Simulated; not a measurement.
# Ni4Dy4Sn4, a composed functional: a self-consistent calculation at fixed positions

Program: an electronic-structure code (development build), plane waves with its own PAW datasets. The cell is strained, with displaced atoms. It was generated, and needn't be a real material.

## Input

Lengths are in Å, energies in eV and positions fractional. Keys for the starting density, mixing and convergence are left out.

```yaml
crystal:
  lattice:
    - [7.235891, 0.020029, 0.075064]
    - [0.012533, 4.470355, -0.005135]
    - [0.080745, -0.008828, 7.751198]
  atoms:
    - { symbol: Ni, position: [0.182604, 0.243761, 0.095234] }
    - { symbol: Ni, position: [0.302796, 0.726382, 0.574575] }
    - { symbol: Ni, position: [0.67974, 0.204548, 0.450217] }
    - { symbol: Ni, position: [0.790237, 0.799608, 0.897827] }
    - { symbol: Dy, position: [0.00795, 0.188989, 0.6806] }
    - { symbol: Dy, position: [0.526953, 0.756918, 0.222456] }
    - { symbol: Dy, position: [0.500658, 0.202024, 0.781848] }
    - { symbol: Dy, position: [0.009654, 0.771116, 0.277852] }
    - { symbol: Sn, position: [0.316411, 0.314951, 0.422558] }
    - { symbol: Sn, position: [0.166232, 0.703129, 0.891879] }
    - { symbol: Sn, position: [0.814162, 0.228887, 0.099081] }
    - { symbol: Sn, position: [0.709643, 0.792171, 0.577534] }
kpoints:
  mp_grid: { grid: [3, 4, 3], shift: [0.0, 0.5, 0.0] }
magnetization:
  spin_polarized: false
scf:
  occupations: { method: gaussian, width: 0.2223 }
  lower_state_search: standard
hamiltonian:
  pseudopotentials: { kind: paw }
  xc: { exchange: r2scan, correlation: pbe }
basis:
  ecutwfc: 500
```

## Result

- Free energy: -89983.2335 eV per cell, -7498.6028 eV per atom (its zero depends on the PAW datasets)
- Energy extrapolated to zero smearing: -89982.7134 eV per cell
- Valence electrons: 208
- k-points at the start of the run: 18
- Spin: not polarised

Electrons near each atom are the smooth valence density's integral over a sphere (radii in Å: Ni 1.38, Dy 1.40, Sn 1.40). The spheres may overlap, only waves up to 11 Å⁻¹ are summed, and the values aren't ionic charges.

| Atom | Electrons |
|---|---|
| Ni 1 | 17.54 |
| Ni 2 | 17.86 |
| Ni 3 | 18.01 |
| Ni 4 | 17.65 |
| Dy 5 | 17.86 |
| Dy 6 | 17.81 |
| Dy 7 | 17.82 |
| Dy 8 | 17.86 |
| Sn 9 | 12.64 |
| Sn 10 | 12.43 |
| Sn 11 | 12.44 |
| Sn 12 | 12.79 |

Long-wave Fourier components of the smooth valence density, as its integral over the cell times exp(-iG·r), in electrons:

| h k l | d, Å | Re | Im |
|---|---|---|---|
| 0 0 1 | 7.750 | -10.1 | 2.14 |
| 1 0 0 | 7.235 | 1.65 | 2.76 |
| 1 0 1 | 5.344 | 17.5 | 0.23 |
| 1 0 -1 | 5.234 | 20.6 | 2.66 |
| 0 1 0 | 4.470 | 17.8 | 1.54 |
| 0 1 -1 | 3.876 | -5.67 | -5.91 |
| 0 0 2 | 3.875 | -3.32 | -8.17 |
| 0 1 1 | 3.868 | 6.59 | 8.85 |
| 1 1 0 | 3.812 | -0.23 | 20.8 |
| 1 -1 0 | 3.793 | 5.70 | 18.0 |
| 2 0 0 | 3.617 | -14.2 | -13.3 |
| 1 0 2 | 3.446 | -16.3 | -6.68 |
| 1 1 1 | 3.433 | -29.5 | -4.49 |
| 1 -1 1 | 3.425 | 18.6 | -6.96 |

This state isn't known to be the ground state.
